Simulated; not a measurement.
# LuPb3, ωPBEh: a self-consistent calculation at fixed positions

Program: an electronic-structure code (development build), plane waves with its own PAW datasets. The cell is a known structure type with other elements put in, at an estimated volume. It was generated, and needn't be a real material.

## Input

Lengths are in Å, energies in eV and positions fractional. Keys for the starting density, mixing and convergence are left out.

```yaml
crystal:
  lattice:
    - [4.804543, 0.0, 0.0]
    - [0.0, 4.804543, 0.0]
    - [0.0, 0.0, 4.804543]
  atoms:
    - { symbol: Lu, position: [0.0, 0.0, 0.0] }
    - { symbol: Pb, position: [0.0, 0.5, 0.5] }
    - { symbol: Pb, position: [0.5, 0.0, 0.5] }
    - { symbol: Pb, position: [0.5, 0.5, 0.0] }
kpoints:
  mp_grid: { grid: [2, 2, 2], shift: [0, 0, 0] }
magnetization:
  spin_polarized: false
scf:
  occupations: { method: cold, width: 0.0624 }
hamiltonian:
  pseudopotentials: { kind: paw }
  xc: wpbeh
basis:
  ecutwfc: 420
```

## Result

The hybrid ran on the mesh above. Its free energy and density were then corrected to a 4×4×4 mesh, by adding the change that a PBE run showed between the two meshes.

- Free energy: -50417.2301 eV per cell, -12604.3075 eV per atom (its zero depends on the PAW datasets)
- Valence electrons: 67
- k-points at the start of the run: 4
- Spin: not polarised

Electrons near each atom are the smooth valence density's integral over a sphere (radii in Å: Lu 1.40, Pb 1.40). The spheres may overlap, only waves up to 11 Å⁻¹ are summed, and the values aren't ionic charges.

| Atom | Electrons |
|---|---|
| Lu 1 | 22.71 |
| Pb 2 | 12.05 |
| Pb 3 | 12.05 |
| Pb 4 | 12.05 |

Long-wave Fourier components of the smooth valence density, as its integral over the cell times exp(-iG·r), in electrons:

| h k l | d, Å | Re | Im |
|---|---|---|---|
| 0 0 1 | 4.804 | 10.3 | 0.00 |
| 0 1 0 | 4.804 | 10.3 | 0.00 |
| 1 0 0 | 4.804 | 10.3 | 0.00 |
| 0 1 1 | 3.397 | 9.76 | 0.00 |
| 0 1 -1 | 3.397 | 9.76 | 0.00 |
| 1 0 1 | 3.397 | 9.76 | 0.00 |
| 1 0 -1 | 3.397 | 9.76 | 0.00 |
| 1 1 0 | 3.397 | 9.76 | 0.00 |
| 1 -1 0 | 3.397 | 9.76 | 0.00 |
| 1 1 1 | 2.774 | 36.8 | 0.00 |
| 1 1 -1 | 2.774 | 36.8 | 0.00 |
| 1 -1 1 | 2.774 | 36.8 | 0.00 |
| 1 -1 -1 | 2.774 | 36.8 | 0.00 |
| 0 0 2 | 2.402 | 31.8 | 0.00 |

This state isn't known to be the ground state.
